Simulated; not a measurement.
# As2Yb2N6, r2SCAN: a self-consistent calculation at fixed positions

Program: an electronic-structure code (development build), plane waves with its own PAW datasets. The cell is a known structure type with other elements put in, at an estimated volume. It was generated, and needn't be a real material.

## Input

Lengths are in Å, energies in eV and positions fractional. Keys for the starting density, mixing and convergence are left out.

```yaml
crystal:
  lattice:
    - [2.58502194, 4.47738843, 0.0]
    - [-2.58502194, 4.47738843, 0.0]
    - [0.0, -2.98492562, 5.09334251]
  atoms:
    - { symbol: As, position: [0.3386, 0.3386, 0.0158] }
    - { symbol: As, position: [0.6614, 0.6614, 0.9842] }
    - { symbol: Yb, position: [0.139, 0.139, 0.417], spin: 1.0 }
    - { symbol: Yb, position: [0.861, 0.861, 0.583], spin: 1.0 }
    - { symbol: "N", position: [0.2987, 0.5477, 0.7821] }
    - { symbol: "N", position: [0.9357, 0.2987, 0.7821] }
    - { symbol: "N", position: [0.5477, 0.9357, 0.7821] }
    - { symbol: "N", position: [0.7013, 0.4523, 0.2179] }
    - { symbol: "N", position: [0.0643, 0.7013, 0.2179] }
    - { symbol: "N", position: [0.4523, 0.0643, 0.2179] }
kpoints:
  mp_grid: { grid: [4, 4, 4], shift: [0.0, 0.0, 0.5] }
magnetization:
  spin_polarized: true
scf:
  occupations: { method: cold, width: 0.0189 }
hamiltonian:
  pseudopotentials: { kind: paw }
  xc: r2scan
basis:
  ecutwfc: 500
```

## Result

- Free energy: -39648.8077 eV per cell, -3964.8808 eV per atom (its zero depends on the PAW datasets)
- Energy extrapolated to zero smearing: -39648.8079 eV per cell
- Valence electrons: 108
- k-points at the start of the run: 32 (the crystal's symmetry wasn't imposed)
- Spin: collinear
- Total spin moment of the cell: about 4.0 μB

Electrons near each atom are the smooth valence density's integral over a sphere (radii in Å: As 1.40, Yb 1.40, N 1.02). The spheres may overlap, only waves up to 11 Å⁻¹ are summed, and the values aren't ionic charges. The spin moments are the program's own, from other spheres that don't overlap.

| Atom | Electrons | Spin moment, μB |
|---|---|---|
| As 1 | 15.19 | -0.01 |
| As 2 | 15.19 | -0.01 |
| Yb 3 | 22.32 | 0.83 |
| Yb 4 | 22.32 | 0.84 |
| N 5 | 4.95 | 0.33 |
| N 6 | 4.95 | 0.32 |
| N 7 | 4.95 | 0.34 |
| N 8 | 4.95 | 0.33 |
| N 9 | 4.95 | 0.33 |
| N 10 | 4.95 | 0.34 |

Long-wave Fourier components of the smooth valence density, as its integral over the cell times exp(-iG·r), in electrons:

| h k l | d, Å | Re | Im |
|---|---|---|---|
| 0 0 1 | 5.093 | -5.11 | 0.00 |
| 0 1 0 | 4.297 | 9.48 | 0.00 |
| 1 0 0 | 4.297 | 9.50 | 0.00 |
| 1 1 -1 | 4.297 | 9.49 | 0.00 |
| 0 1 -1 | 3.863 | -19.1 | 0.01 |
| 1 0 -1 | 3.863 | -19.1 | -0.01 |
| 1 1 0 | 3.863 | -19.1 | -0.01 |
| 0 1 1 | 2.906 | -40.5 | 0.00 |
| 1 0 1 | 2.906 | -40.5 | 0.00 |
| 1 1 -2 | 2.906 | -40.5 | -0.01 |
| 1 -1 0 | 2.585 | 38.9 | 0.00 |
| 1 2 -1 | 2.585 | 39.0 | 0.00 |
| 2 1 -1 | 2.585 | 38.9 | 0.00 |
| 0 0 2 | 2.547 | 15.8 | 0.00 |

This state isn't known to be the ground state.
